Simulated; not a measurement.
# Rb2CuBrO2, PBE: a self-consistent calculation at fixed positions

Program: an electronic-structure code (development build), plane waves with its own PAW datasets. The cell is a known structure type with other elements put in, then strained and with its atoms displaced. It was generated, and needn't be a real material.

## Input

Lengths are in Å, energies in eV and positions fractional. Keys for the starting density, mixing and convergence are left out.

```yaml
crystal:
  lattice:
    - [4.621163, 0.08854, 0.137249]
    - [-2.233903, 3.825239, -0.05995]
    - [-1.970653, 1.26851, 10.051194]
  atoms:
    - { symbol: Rb, position: [0.757345, 0.278007, 0.216338] }
    - { symbol: Rb, position: [0.238828, 0.751082, 0.753886] }
    - { symbol: Cu, position: [0.484629, 0.46128, 0.500841] }
    - { symbol: Br, position: [0.993044, 0.985108, 0.991811] }
    - { symbol: O, position: [0.429421, 0.543931, 0.314959] }
    - { symbol: O, position: [0.56098, 0.446425, 0.693114] }
kpoints:
  mp_grid: { grid: [5, 5, 2], shift: [0.5, 0.0, 0.0] }
magnetization:
  spin_polarized: false
scf:
  occupations: { method: fermi_dirac, width: 0.1152 }
  lower_state_search: "off"
hamiltonian:
  pseudopotentials: { kind: paw }
  xc: pbe
basis:
  ecutwfc: 420
```

## Result

- Free energy: -17077.3840 eV per cell, -2846.2307 eV per atom (its zero depends on the PAW datasets)
- Energy extrapolated to zero smearing: -17077.1914 eV per cell
- Valence electrons: 56
- k-points at the start of the run: 26
- Spin: not polarised

Electrons near each atom are the smooth valence density's integral over a sphere (radii in Å: Rb 1.40, Cu 1.40, Br 1.40, O 0.95). The spheres may overlap, only waves up to 11 Å⁻¹ are summed, and the values aren't ionic charges.

| Atom | Electrons |
|---|---|
| Rb 1 | 7.47 |
| Rb 2 | 7.49 |
| Cu 3 | 18.52 |
| Br 4 | 6.01 |
| O 5 | 5.43 |
| O 6 | 5.42 |

Long-wave Fourier components of the smooth valence density, as its integral over the cell times exp(-iG·r), in electrons:

| h k l | d, Å | Re | Im |
|---|---|---|---|
| 0 0 1 | 10.103 | -14.3 | 0.73 |
| 0 0 2 | 5.052 | 1.61 | -1.59 |
| 1 0 0 | 4.024 | -20.5 | -1.64 |
| 1 0 -1 | 3.844 | 16.5 | 2.86 |
| 1 -1 -1 | 3.840 | -21.7 | 1.57 |
| 0 1 0 | 3.835 | -21.9 | -3.63 |
| 1 -1 0 | 3.819 | 16.7 | -3.63 |
| 0 1 1 | 3.750 | 15.0 | 4.28 |
| 1 0 1 | 3.642 | 29.4 | 2.88 |
| 0 1 -1 | 3.441 | 28.6 | 2.19 |
| 1 -1 -2 | 3.396 | 27.1 | -3.43 |
| 0 0 3 | 3.368 | -6.12 | -0.82 |
| 1 -1 1 | 3.354 | -9.64 | 1.95 |
| 1 0 -2 | 3.275 | -10.6 | -1.04 |

This state isn't known to be the ground state.
